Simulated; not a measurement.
# In4Si2Mg2S8, r2SCAN: a self-consistent calculation at fixed positions

Program: an electronic-structure code (development build), plane waves with its own PAW datasets. The cell is a known structure type with other elements put in, then strained and with its atoms displaced. It was generated, and needn't be a real material.

## Input

Lengths are in Å, energies in eV and positions fractional. Keys for the starting density, mixing and convergence are left out.

```yaml
crystal:
  lattice:
    - [7.807492, -0.06191, 0.16869]
    - [-0.052783, 6.721893, -0.021185]
    - [0.13782, -0.020301, 6.60139]
  atoms:
    - { symbol: In, position: [0.256279, 0.196464, 0.486889] }
    - { symbol: In, position: [0.226572, 0.855069, 0.003553] }
    - { symbol: In, position: [0.744358, 0.19646, 0.537148] }
    - { symbol: In, position: [0.723449, 0.811746, 0.962693] }
    - { symbol: Si, position: [0.98587, 0.298587, 0.003899] }
    - { symbol: Si, position: [0.510645, 0.663514, 0.484581] }
    - { symbol: Mg, position: [0.995282, 0.684438, 0.504817] }
    - { symbol: Mg, position: [0.484771, 0.298364, 0.008587] }
    - { symbol: S, position: [0.253364, 0.17261, 0.104324] }
    - { symbol: S, position: [0.306458, 0.817998, 0.63712] }
    - { symbol: S, position: [0.73608, 0.179055, 0.088834] }
    - { symbol: S, position: [0.729098, 0.840239, 0.632911] }
    - { symbol: S, position: [0.021862, 0.343685, 0.641413] }
    - { symbol: S, position: [0.482062, 0.703501, 0.170328] }
    - { symbol: S, position: [0.986218, 0.628425, 0.076974] }
    - { symbol: S, position: [0.501201, 0.368985, 0.584691] }
kpoints:
  mp_grid: { grid: [3, 3, 3], shift: [0.5, 0.5, 0.5] }
magnetization:
  spin_polarized: false
scf:
  occupations: { method: fermi_dirac, width: 0.0104 }
  lower_state_search: "off"
hamiltonian:
  pseudopotentials: { kind: paw }
  xc: r2scan
basis:
  ecutwfc: 500
```

## Result

- Free energy: -34823.7589 eV per cell, -2176.4849 eV per atom (its zero depends on the PAW datasets)
- Energy extrapolated to zero smearing: -34823.7573 eV per cell
- Valence electrons: 128
- k-points at the start of the run: 14
- Spin: not polarised

Electrons near each atom are the smooth valence density's integral over a sphere (radii in Å: In 1.40, Si 1.40, Mg 1.40, S 1.32). The spheres may overlap, only waves up to 11 Å⁻¹ are summed, and the values aren't ionic charges.

| Atom | Electrons |
|---|---|
| In 1 | 11.73 |
| In 2 | 11.75 |
| In 3 | 11.70 |
| In 4 | 11.77 |
| Si 5 | 3.52 |
| Si 6 | 4.05 |
| Mg 7 | 8.81 |
| Mg 8 | 9.42 |
| S 9 | 5.75 |
| S 10 | 5.50 |
| S 11 | 5.56 |
| S 12 | 5.68 |
| S 13 | 5.56 |
| S 14 | 5.57 |
| S 15 | 5.45 |
| S 16 | 5.77 |

Long-wave Fourier components of the smooth valence density, as its integral over the cell times exp(-iG·r), in electrons:

| h k l | d, Å | Re | Im |
|---|---|---|---|
| 1 0 0 | 7.802 | -4.19 | -0.70 |
| 0 1 0 | 6.721 | 8.16 | -2.31 |
| 0 0 1 | 6.597 | 1.06 | 4.96 |
| 1 0 1 | 5.146 | -13.5 | 1.57 |
| 1 -1 0 | 5.132 | -0.36 | -10.4 |
| 1 1 0 | 5.053 | -5.18 | 6.88 |
| 1 0 -1 | 4.935 | -1.45 | -2.80 |
| 0 1 -1 | 4.721 | 7.76 | 13.1 |
| 0 1 1 | 4.695 | 4.15 | 15.8 |
| 1 -1 1 | 4.115 | -1.04 | -4.96 |
| 1 1 1 | 4.057 | -0.24 | -2.27 |
| 1 -1 -1 | 3.989 | 6.31 | -2.03 |
| 1 1 -1 | 3.967 | 3.44 | -1.11 |
| 2 0 0 | 3.901 | -15.9 | -2.09 |

This state isn't known to be the ground state.
